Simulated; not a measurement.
# Hg5Tb, r2SCAN: a self-consistent calculation at fixed positions

Program: an electronic-structure code (development build), plane waves with its own PAW datasets. The cell is a known structure type with other elements put in, at an estimated volume. It was generated, and needn't be a real material.

## Input

Lengths are in Å, energies in eV and positions fractional. Keys for the starting density, mixing and convergence are left out.

```yaml
crystal:
  lattice:
    - [6.058406, 0.0, 0.0]
    - [-3.029203, 5.246736, 0.0]
    - [0.0, 0.0, 4.926219]
  atoms:
    - { symbol: Hg, position: [0.5, 0.0, 0.5] }
    - { symbol: Hg, position: [0.5, 0.5, 0.5] }
    - { symbol: Hg, position: [0.0, 0.5, 0.5] }
    - { symbol: Tb, position: [0.0, 0.0, 0.0] }
    - { symbol: Hg, position: [0.3333, 0.6667, 0.0] }
    - { symbol: Hg, position: [0.6666, 0.3333, 0.0] }
kpoints:
  mp_grid: { grid: [4, 4, 4], shift: [0.0, 0.0, 0.5] }
magnetization:
  spin_polarized: false
scf:
  occupations: { method: fermi_dirac, width: 0.0205 }
hamiltonian:
  pseudopotentials: { kind: paw }
  xc: r2scan
basis:
  ecutwfc: 500
```

## Result

- Free energy: -79090.9436 eV per cell, -13181.8239 eV per atom (its zero depends on the PAW datasets)
- Energy extrapolated to zero smearing: -79090.9313 eV per cell
- Valence electrons: 119
- k-points at the start of the run: 32 (the crystal's symmetry wasn't imposed)
- Spin: not polarised

Electrons near each atom are the smooth valence density's integral over a sphere (radii in Å: Hg 1.40, Tb 1.40). The spheres may overlap, only waves up to 11 Å⁻¹ are summed, and the values aren't ionic charges.

| Atom | Electrons |
|---|---|
| Hg 1 | 18.61 |
| Hg 2 | 18.61 |
| Hg 3 | 18.61 |
| Tb 4 | 16.64 |
| Hg 5 | 18.62 |
| Hg 6 | 18.62 |

Long-wave Fourier components of the smooth valence density, as its integral over the cell times exp(-iG·r), in electrons:

| h k l | d, Å | Re | Im |
|---|---|---|---|
| 0 1 0 | 5.247 | -18.4 | 0.00 |
| 1 0 0 | 5.247 | -18.4 | -0.01 |
| 1 -1 0 | 5.247 | -18.4 | -0.01 |
| 0 0 1 | 4.926 | -1.43 | 0.00 |
| 0 1 1 | 3.591 | 13.0 | 0.00 |
| 0 1 -1 | 3.591 | 13.0 | 0.00 |
| 1 0 1 | 3.591 | 13.0 | 0.00 |
| 1 0 -1 | 3.591 | 13.0 | 0.00 |
| 1 -1 1 | 3.591 | 13.0 | 0.00 |
| 1 -1 -1 | 3.591 | 13.0 | 0.00 |
| 1 1 0 | 3.029 | 24.2 | 0.01 |
| 1 -2 0 | 3.029 | 24.2 | 0.01 |
| 2 -1 0 | 3.029 | 24.2 | 0.02 |
| 0 2 0 | 2.623 | 32.5 | 0.00 |

This state isn't known to be the ground state.
